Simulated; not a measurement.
# Sn4Pt8, a composed functional: a self-consistent calculation at fixed positions

Program: an electronic-structure code (development build), plane waves with its own PAW datasets. The cell is a known structure type with other elements put in, then strained and with its atoms displaced. It was generated, and needn't be a real material.

## Input

Lengths are in Å, energies in eV and positions fractional. Keys for the starting density, mixing and convergence are left out.

```yaml
crystal:
  lattice:
    - [3.286568, 0.000892, -0.005228]
    - [1.640773, -9.37152, -0.053398]
    - [0.011438, -0.039443, -6.99476]
  atoms:
    - { symbol: Sn, position: [0.265995, 0.419322, 0.216452] }
    - { symbol: Sn, position: [0.739042, 0.57602, 0.72828] }
    - { symbol: Pt, position: [0.336675, 0.36993, 0.594437] }
    - { symbol: Pt, position: [0.68443, 0.641925, 0.100285] }
    - { symbol: Pt, position: [0.484486, 0.070153, 0.002628] }
    - { symbol: Pt, position: [0.550139, 0.92825, 0.498723] }
    - { symbol: Sn, position: [0.080894, 0.876605, 0.192436] }
    - { symbol: Sn, position: [0.968511, 0.115336, 0.696555] }
    - { symbol: Pt, position: [0.191149, 0.668784, 0.445469] }
    - { symbol: Pt, position: [0.812005, 0.339021, 0.955065] }
    - { symbol: Pt, position: [0.095466, 0.826958, 0.818169] }
    - { symbol: Pt, position: [0.892246, 0.163086, 0.31294] }
kpoints:
  mp_grid: { grid: [6, 2, 3], shift: [0.0, 0.0, 0.5] }
magnetization:
  spin_polarized: false
scf:
  occupations: { method: fermi_dirac }
  lower_state_search: "off"
hamiltonian:
  pseudopotentials: { kind: paw }
  xc:
    exchange: { pbe: { weight: 1.0, kappa: 0.509, mu: 0.1984 } }
    correlation: pbe
basis:
  ecutwfc: 420
```

## Result

- Free energy: -123818.2666 eV per cell, -10318.1889 eV per atom (its zero depends on the PAW datasets)
- Energy extrapolated to zero smearing: -123818.1737 eV per cell
- Valence electrons: 200
- k-points at the start of the run: 20
- Spin: not polarised

Electrons near each atom are the smooth valence density's integral over a sphere (radii in Å: Sn 1.40, Pt 1.40). The spheres may overlap, only waves up to 11 Å⁻¹ are summed, and the values aren't ionic charges.

| Atom | Electrons |
|---|---|
| Sn 1 | 12.47 |
| Sn 2 | 12.44 |
| Pt 3 | 16.94 |
| Pt 4 | 16.99 |
| Pt 5 | 16.97 |
| Pt 6 | 16.95 |
| Sn 7 | 12.51 |
| Sn 8 | 12.40 |
| Pt 9 | 17.01 |
| Pt 10 | 17.06 |
| Pt 11 | 16.87 |
| Pt 12 | 16.86 |

Long-wave Fourier components of the smooth valence density, as its integral over the cell times exp(-iG·r), in electrons:

| h k l | d, Å | Re | Im |
|---|---|---|---|
| 0 1 0 | 9.371 | 3.86 | 2.08 |
| 0 0 1 | 6.994 | 1.64 | -1.78 |
| 0 1 1 | 5.635 | 0.40 | -6.24 |
| 0 1 -1 | 5.576 | -1.46 | -4.25 |
| 0 2 0 | 4.686 | -1.03 | 0.67 |
| 0 2 1 | 3.913 | -9.62 | 0.66 |
| 0 2 -1 | 3.873 | 7.24 | -3.26 |
| 0 0 2 | 3.497 | 5.17 | -8.79 |
| 0 1 2 | 3.288 | 1.34 | 12.3 |
| 0 1 -2 | 3.265 | 4.50 | -13.4 |
| 1 0 0 | 3.237 | 8.48 | 1.33 |
| 1 1 0 | 3.237 | 13.3 | 2.15 |
| 0 3 0 | 3.124 | 11.9 | -6.72 |
| 1 1 1 | 2.943 | 4.99 | -19.5 |

This state isn't known to be the ground state.
